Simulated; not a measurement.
# O2Si, r2SCAN: a self-consistent calculation at fixed positions

Program: an electronic-structure code (development build), plane waves with its own PAW datasets. The system is an isolated atom, molecule or cluster in a periodic box.

## Input

Lengths are in Å, energies in eV and positions fractional. Keys for the starting density, mixing and convergence are left out.

```yaml
crystal:
  lattice:
    - [10.491948, 0.0, 0.0]
    - [0.0, 9.814314, 0.0]
    - [0.0, 0.0, 10.585396]
  atoms:
    - { symbol: O, position: [0.417824221, 0.525136513, 0.585864315] }
    - { symbol: Si, position: [0.467432992, 0.553326889, 0.448474758] }
    - { symbol: O, position: [0.582175779, 0.446673111, 0.414135685] }
kpoints:
  mp_grid: { grid: [1, 1, 1], shift: [0.0, 0.0, 0.0] }
magnetization:
  spin_polarized: false
scf:
  occupations: { method: fermi_dirac }
  lower_state_search: "off"
hamiltonian:
  pseudopotentials: { kind: paw }
  xc: r2scan
basis:
  ecutwfc: 500
```

## Result

- Free energy: -1771.3069 eV per cell, -590.4356 eV per atom (its zero depends on the PAW datasets)
- Energy extrapolated to zero smearing: -1771.2781 eV per cell
- Valence electrons: 16
- k-points at the start of the run: 1
- Spin: not polarised

Electrons near each atom are the smooth valence density's integral over a sphere (radii in Å: O 0.95, Si 1.40). The spheres may overlap, only waves up to 11 Å⁻¹ are summed, and the values aren't ionic charges.

| Atom | Electrons |
|---|---|
| O 1 | 5.62 |
| Si 2 | 4.94 |
| O 3 | 5.56 |

Long-wave Fourier components of the smooth valence density, as its integral over the cell times exp(-iG·r), in electrons:

| h k l | d, Å | Re | Im |
|---|---|---|---|
| 0 0 1 | 10.585 | -13.4 | -0.89 |
| 1 0 0 | 10.492 | -13.6 | -0.57 |
| 0 1 0 | 9.814 | -14.7 | -0.14 |
| 1 0 1 | 7.452 | 14.3 | 1.33 |
| 1 0 -1 | 7.452 | 8.41 | -0.28 |
| 0 1 1 | 7.197 | 11.0 | 0.72 |
| 0 1 -1 | 7.197 | 13.6 | -0.56 |
| 1 1 0 | 7.167 | 14.1 | 0.69 |
| 1 -1 0 | 7.167 | 10.8 | 0.50 |
| 1 1 1 | 5.935 | -13.4 | -1.44 |
| 1 1 -1 | 5.935 | -10.1 | 0.27 |
| 1 -1 1 | 5.935 | -13.0 | -0.80 |
| 1 -1 -1 | 5.935 | -5.23 | -0.17 |
| 0 0 2 | 5.293 | 7.06 | 1.20 |

This state isn't known to be the ground state.
